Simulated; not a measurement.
# O7SrNb2Li2, r2SCAN: a self-consistent calculation at fixed positions

Program: an electronic-structure code (development build), plane waves with its own PAW datasets. The cell matches entry 7221012 of the Crystallography Open Database, at 1.031 times its volume per atom.

## Input

Lengths are in Å, energies in eV and positions fractional. Keys for the starting density, mixing and convergence are left out.

```yaml
crystal:
  lattice:
    - [-2.825452, 2.82919, 0.0]
    - [2.825452, 0.0, 9.09727]
    - [2.825452, 2.82919, 0.0]
  atoms:
    - { symbol: O, position: [0.2855, 0.571, 0.7145] }
    - { symbol: O, position: [0.7145, 0.429, 0.2855] }
    - { symbol: Sr, position: [0.0, 0.0, 0.0] }
    - { symbol: O, position: [0.5, 0.0, 0.5] }
    - { symbol: Nb, position: [0.38456, 0.76912, 0.61544] }
    - { symbol: Nb, position: [0.61544, 0.23088, 0.38456] }
    - { symbol: Li, position: [0.25, 0.5, 0.25] }
    - { symbol: Li, position: [0.75, 0.5, 0.75] }
    - { symbol: O, position: [0.1073, 0.2146, 0.3927] }
    - { symbol: O, position: [0.3927, 0.7854, 0.1073] }
    - { symbol: O, position: [0.8927, 0.7854, 0.6073] }
    - { symbol: O, position: [0.6073, 0.2146, 0.8927] }
kpoints:
  mp_grid: { grid: [5, 2, 5], shift: [0.5, 0.0, 0.5] }
magnetization:
  spin_polarized: false
scf:
  occupations: { method: fermi_dirac }
  lower_state_search: "off"
hamiltonian:
  pseudopotentials: { kind: paw }
  xc: r2scan
basis:
  ecutwfc: 500
```

## Result

- Free energy: -17089.3318 eV per cell, -1424.1110 eV per atom (its zero depends on the PAW datasets)
- Energy extrapolated to zero smearing: -17089.3318 eV per cell
- Valence electrons: 84
- k-points at the start of the run: 18
- Spin: not polarised

Electrons near each atom are the smooth valence density's integral over a sphere (radii in Å: O 0.95, Sr 1.40, Nb 1.40, Li 1.40). The spheres may overlap, only waves up to 11 Å⁻¹ are summed, and the values aren't ionic charges.

| Atom | Electrons |
|---|---|
| O 1 | 5.83 |
| O 2 | 5.83 |
| Sr 3 | 8.01 |
| O 4 | 5.77 |
| Nb 5 | 12.14 |
| Nb 6 | 12.14 |
| Li 7 | 3.03 |
| Li 8 | 3.03 |
| O 9 | 5.79 |
| O 10 | 5.79 |
| O 11 | 5.79 |
| O 12 | 5.79 |

Long-wave Fourier components of the smooth valence density, as the integral over the cell of the density times exp(-iG·r), in electrons:

| h k l | d, Å | Re | Im |
|---|---|---|---|
| 0 1 0 | 9.097 | 6.72 | 0.00 |
| 0 2 0 | 4.549 | -13.9 | 0.00 |
| 0 0 1 | 3.905 | -13.9 | 0.00 |
| 0 1 1 | 3.905 | -13.9 | 0.00 |
| 1 0 0 | 3.905 | -13.9 | 0.00 |
| 1 -1 0 | 3.905 | -13.9 | 0.00 |
| 0 1 -1 | 3.338 | 14.6 | 0.00 |
| 0 2 1 | 3.338 | 14.6 | 0.00 |
| 1 1 0 | 3.338 | 14.6 | 0.00 |
| 1 -2 0 | 3.338 | 14.6 | 0.00 |
| 0 3 0 | 3.032 | -12.5 | 0.00 |
| 1 0 1 | 2.829 | 8.77 | 0.00 |
| 1 -1 -1 | 2.825 | 8.75 | 0.00 |
| 1 1 1 | 2.702 | 1.81 | 0.00 |

This state isn't known to be the ground state.
